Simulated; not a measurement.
# Ta6Sb2, a composed functional: a self-consistent calculation at fixed positions

Program: an electronic-structure code (development build), plane waves with its own PAW datasets. The cell matches entry 1538657 of the Crystallography Open Database, at 1.027 times its volume per atom.

## Input

Lengths are in Å, energies in eV and positions fractional. Keys for the starting density, mixing and convergence are left out.

```yaml
crystal:
  lattice:
    - [5.31233249, 0.0, 0.0]
    - [0.0, 5.31233249, 0.0]
    - [0.0, 0.0, 5.31233249]
  atoms:
    - { symbol: Ta, position: [0.25, 0.0, 0.5] }
    - { symbol: Ta, position: [0.5, 0.75, 0.0] }
    - { symbol: Ta, position: [0.75, 0.0, 0.5] }
    - { symbol: Ta, position: [0.5, 0.25, 0.0] }
    - { symbol: Ta, position: [0.0, 0.5, 0.75] }
    - { symbol: Ta, position: [0.0, 0.5, 0.25] }
    - { symbol: Sb, position: [0.0, 0.0, 0.0] }
    - { symbol: Sb, position: [0.5, 0.5, 0.5] }
kpoints:
  mp_grid: { grid: [2, 2, 2], shift: [0, 0, 0] }
magnetization:
  spin_polarized: false
scf:
  occupations: { method: fermi_dirac }
hamiltonian:
  pseudopotentials: { kind: paw }
  xc:
    exchange: pbe
    correlation: pbe
    exx: { coeff: 0.435, omega: 0.16 }
basis:
  ecutwfc: 420
```

## Result

The hybrid ran on the mesh above. Its free energy and density were then corrected to a 4×4×4 mesh, by adding the change that a PBE run showed between the two meshes.

- Free energy: -72585.2512 eV per cell, -9073.1564 eV per atom (its zero depends on the PAW datasets)
- Valence electrons: 108
- k-points at the start of the run: 4
- Spin: not polarised

Electrons near each atom are the smooth valence density's integral over a sphere (radii in Å: Ta 1.40, Sb 1.40). The spheres may overlap, only waves up to 11 Å⁻¹ are summed, and the values aren't ionic charges.

| Atom | Electrons |
|---|---|
| Ta 1 | 11.24 |
| Ta 2 | 11.24 |
| Ta 3 | 11.24 |
| Ta 4 | 11.24 |
| Ta 5 | 11.24 |
| Ta 6 | 11.24 |
| Sb 7 | 13.36 |
| Sb 8 | 13.36 |

Long-wave Fourier components of the smooth valence density, as its integral over the cell times exp(-iG·r), in electrons:

| h k l | d, Å | Re | Im |
|---|---|---|---|
| 0 1 1 | 3.756 | 4.29 | 0.00 |
| 0 1 -1 | 3.756 | 4.29 | 0.00 |
| 1 0 1 | 3.756 | 4.29 | 0.00 |
| 1 0 -1 | 3.756 | 4.29 | 0.00 |
| 1 1 0 | 3.756 | 4.29 | 0.00 |
| 1 -1 0 | 3.756 | 4.29 | 0.00 |
| 0 0 2 | 2.656 | 27.3 | 0.00 |
| 0 2 0 | 2.656 | 27.3 | 0.00 |
| 2 0 0 | 2.656 | 27.3 | 0.00 |
| 0 1 2 | 2.376 | 18.4 | 0.00 |
| 0 1 -2 | 2.376 | 18.4 | 0.00 |
| 0 2 1 | 2.376 | -18.4 | 0.00 |
| 0 2 -1 | 2.376 | -18.4 | 0.00 |
| 1 0 2 | 2.376 | -18.4 | 0.00 |

This state isn't known to be the ground state.
